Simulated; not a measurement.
# PtNa2Cl6, PBE: a self-consistent calculation at fixed positions

Program: an electronic-structure code (development build), plane waves with its own PAW datasets. The cell is a known structure type with other elements put in, at an estimated volume. It was generated, and needn't be a real material.

## Input

Lengths are in Å, energies in eV and positions fractional. Keys for the starting density, mixing and convergence are left out.

```yaml
crystal:
  lattice:
    - [0.0, 4.768521, 4.768521]
    - [4.768521, 0.0, 4.768521]
    - [4.768521, 4.768521, 0.0]
  atoms:
    - { symbol: Pt, position: [0.0, 0.0, 0.0] }
    - { symbol: Na, position: [0.25, 0.25, 0.25] }
    - { symbol: Na, position: [0.75, 0.75, 0.75] }
    - { symbol: Cl, position: [0.765, 0.235, 0.235] }
    - { symbol: Cl, position: [0.235, 0.765, 0.235] }
    - { symbol: Cl, position: [0.235, 0.765, 0.765] }
    - { symbol: Cl, position: [0.765, 0.235, 0.765] }
    - { symbol: Cl, position: [0.235, 0.235, 0.765] }
    - { symbol: Cl, position: [0.765, 0.765, 0.235] }
kpoints:
  mp_grid: { grid: [3, 3, 3], shift: [0.0, 0.0, 0.0] }
magnetization:
  spin_polarized: false
scf:
  occupations: { method: methfessel_paxton, width: 0.0906 }
  lower_state_search: "off"
hamiltonian:
  pseudopotentials: { kind: paw }
  xc: pbe
basis:
  ecutwfc: 420
```

## Result

- Free energy: -21981.7169 eV per cell, -2442.4130 eV per atom (its zero depends on the PAW datasets)
- Energy extrapolated to zero smearing: -21981.7169 eV per cell
- Valence electrons: 78
- k-points at the start of the run: 4
- Spin: not polarised

Electrons near each atom are the smooth valence density's integral over a sphere (radii in Å: Pt 1.40, Na 1.40, Cl 1.28). The spheres may overlap, only waves up to 11 Å⁻¹ are summed, and the values aren't ionic charges.

| Atom | Electrons |
|---|---|
| Pt 1 | 17.59 |
| Na 2 | 8.06 |
| Na 3 | 8.06 |
| Cl 4 | 6.31 |
| Cl 5 | 6.31 |
| Cl 6 | 6.31 |
| Cl 7 | 6.31 |
| Cl 8 | 6.31 |
| Cl 9 | 6.31 |

Long-wave Fourier components of the smooth valence density, as its integral over the cell times exp(-iG·r), in electrons:

| h k l | d, Å | Re | Im |
|---|---|---|---|
| 0 0 1 | 5.506 | 18.4 | 0.00 |
| 0 1 0 | 5.506 | 18.4 | 0.00 |
| 1 0 0 | 5.506 | 18.4 | 0.00 |
| 1 1 1 | 5.506 | 18.4 | 0.00 |
| 0 1 1 | 4.769 | 9.93 | 0.00 |
| 1 0 1 | 4.769 | 9.93 | 0.00 |
| 1 1 0 | 4.769 | 9.93 | 0.00 |
| 0 1 -1 | 3.372 | 17.5 | 0.00 |
| 1 0 -1 | 3.372 | 17.5 | 0.00 |
| 1 1 2 | 3.372 | 17.5 | 0.00 |
| 1 2 1 | 3.372 | 17.5 | 0.00 |
| 1 -1 0 | 3.372 | 17.5 | 0.00 |
| 2 1 1 | 3.372 | 17.5 | 0.00 |
| 0 1 2 | 2.876 | 9.71 | 0.00 |

This state isn't known to be the ground state.
